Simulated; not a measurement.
# KLaO2N2Ti2I2, r2SCAN +U: a self-consistent calculation at fixed positions

Program: an electronic-structure code (development build), plane waves with its own PAW datasets. The cell is a stack of two films. It was generated, and needn't be a real material.

## Input

Lengths are in Å, energies in eV and positions fractional. Keys for the starting density, mixing and convergence are left out.

```yaml
crystal:
  lattice:
    - [3.838412, -0.074155, -0.056098]
    - [-0.994545, 3.361535, -0.065594]
    - [-0.241206, -0.387137, 16.239286]
  atoms:
    - { symbol: K, position: [0.377828, 0.197323, 0.297502], spin: 0.0 }
    - { symbol: La, position: [0.029021, 0.493964, 0.123861], spin: 0.0 }
    - { symbol: O, position: [0.40793, 0.206462, 0.055326], spin: 0.0 }
    - { symbol: O, position: [0.707262, 0.84117, 0.20148], spin: 0.0 }
    - { symbol: "N", position: [0.461647, 0.277943, 0.841851], spin: 0.0 }
    - { symbol: "N", position: [0.945414, 0.781809, 0.876169], spin: 0.0 }
    - { symbol: Ti, position: [0.418014, 0.775996, 0.907962], spin: 1.0 }
    - { symbol: Ti, position: [0.954204, 0.299824, 0.812353], spin: 1.0 }
    - { symbol: I, position: [0.474113, 0.278179, 0.459385], spin: 0.0 }
    - { symbol: I, position: [0.96943, 0.787932, 0.672808], spin: 0.0 }
kpoints:
  mp_grid: { grid: [5, 5, 2], shift: [0.5, 0.0, 0.5] }
magnetization:
  spin_polarized: true
scf:
  occupations: { method: fermi_dirac }
hamiltonian:
  pseudopotentials: { kind: paw }
  xc: r2scan
  hubbard:
    projectors: all-electron-ortho-atomic
    sites: [{ species: Ti, l: d, u: 4.14, j: 0.79 }]
basis:
  ecutwfc: 500
```

## Result

- Free energy: -29781.4390 eV per cell, -2978.1439 eV per atom (its zero depends on the PAW datasets)
- Energy extrapolated to zero smearing: -29781.4026 eV per cell
- Valence electrons: 100
- k-points at the start of the run: 25
- Spin: collinear
- Total spin moment of the cell: about 1.0 μB

Electrons near each atom are the smooth valence density's integral over a sphere (radii in Å: K 1.40, La 1.40, O 0.95, N 1.02, Ti 1.40, I 1.40). The spheres may overlap, only waves up to 11 Å⁻¹ are summed, and the values aren't ionic charges. The spin moments are the program's own, from other spheres that don't overlap.

| Atom | Electrons | Spin moment, μB |
|---|---|---|
| K 1 | 8.02 | 0.00 |
| La 2 | 8.24 | 0.00 |
| O 3 | 5.62 | 0.01 |
| O 4 | 5.64 | 0.00 |
| N 5 | 5.04 | -0.09 |
| N 6 | 5.08 | -0.06 |
| Ti 7 | 11.48 | 0.64 |
| Ti 8 | 11.53 | 0.12 |
| I 9 | 15.09 | 0.00 |
| I 10 | 15.13 | -0.02 |

Long-wave Fourier components of the smooth valence density, as its integral over the cell times exp(-iG·r), in electrons:

| h k l | d, Å | Re | Im |
|---|---|---|---|
| 0 0 1 | 16.220 | 8.90 | 11.9 |
| 0 0 2 | 8.110 | -7.22 | 9.75 |
| 0 0 3 | 5.407 | -15.9 | -4.08 |
| 0 0 4 | 4.055 | -11.9 | 11.0 |
| 1 0 0 | 3.657 | -4.29 | -3.94 |
| 1 0 -1 | 3.600 | 7.08 | -20.8 |
| 1 0 1 | 3.536 | 0.62 | 16.8 |
| 1 0 -2 | 3.388 | -27.4 | 10.4 |
| 0 1 0 | 3.339 | 0.75 | -5.83 |
| 0 1 -1 | 3.302 | 11.1 | 8.15 |
| 1 0 2 | 3.282 | -14.0 | -26.4 |
| 0 0 5 | 3.244 | -17.1 | -27.9 |
| 0 1 1 | 3.239 | -12.4 | 7.63 |
| 0 1 -2 | 3.141 | -16.7 | -7.81 |

This state isn't known to be the ground state.
